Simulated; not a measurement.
# ZnSr, a composed functional: a self-consistent calculation at fixed positions

Program: an electronic-structure code (development build), plane waves with its own PAW datasets. The cell is a known structure type with other elements put in, at an estimated volume. It was generated, and needn't be a real material.

## Input

Lengths are in Å, energies in eV and positions fractional. Keys for the starting density, mixing and convergence are left out.

```yaml
crystal:
  lattice:
    - [3.850297, 0.0, 0.0]
    - [0.0, 3.850297, 0.0]
    - [0.0, 0.0, 3.850297]
  atoms:
    - { symbol: Zn, position: [0.0, 0.0, 0.0] }
    - { symbol: Sr, position: [0.5, 0.5, 0.5] }
kpoints:
  mp_grid: { grid: [3, 3, 3], shift: [0, 0, 0] }
magnetization:
  spin_polarized: false
scf:
  occupations: { method: fermi_dirac, width: 0.0536 }
hamiltonian:
  pseudopotentials: { kind: paw }
  xc: { preset: r2scan0, exx: 0.224 }
basis:
  ecutwfc: 500
```

## Result

The hybrid ran on the mesh above. Its free energy and density were then corrected to a 5×5×5 mesh, by adding the change that an r2SCAN run showed between the two meshes.

- Free energy: -6879.2613 eV per cell, -3439.6306 eV per atom (its zero depends on the PAW datasets)
- Valence electrons: 22
- k-points at the start of the run: 4
- Spin: not polarised

Electrons near each atom are the smooth valence density's integral over a sphere (radii in Å: Zn 1.40, Sr 1.40). The spheres may overlap, only waves up to 11 Å⁻¹ are summed, and the values aren't ionic charges.

| Atom | Electrons |
|---|---|
| Zn 1 | 11.11 |
| Sr 2 | 7.98 |

Long-wave Fourier components of the smooth valence density, as the integral over the cell of the density times exp(-iG·r), in electrons:

| h k l | d, Å | Re | Im |
|---|---|---|---|
| 0 0 1 | 3.850 | 3.67 | 0.00 |
| 0 1 0 | 3.850 | 3.67 | 0.00 |
| 1 0 0 | 3.850 | 3.67 | 0.00 |
| 0 1 1 | 2.723 | 12.0 | 0.00 |
| 0 1 -1 | 2.723 | 12.0 | 0.00 |
| 1 0 1 | 2.723 | 12.0 | 0.00 |
| 1 0 -1 | 2.723 | 12.0 | 0.00 |
| 1 1 0 | 2.723 | 12.0 | 0.00 |
| 1 -1 0 | 2.723 | 12.0 | 0.00 |
| 1 1 1 | 2.223 | 3.92 | 0.00 |
| 1 1 -1 | 2.223 | 3.92 | 0.00 |
| 1 -1 1 | 2.223 | 3.92 | 0.00 |
| 1 -1 -1 | 2.223 | 3.92 | 0.00 |
| 0 0 2 | 1.925 | 8.33 | 0.00 |

A later search on this cell and these settings reached a state 37 meV per atom lower, so the state above isn't the ground state.
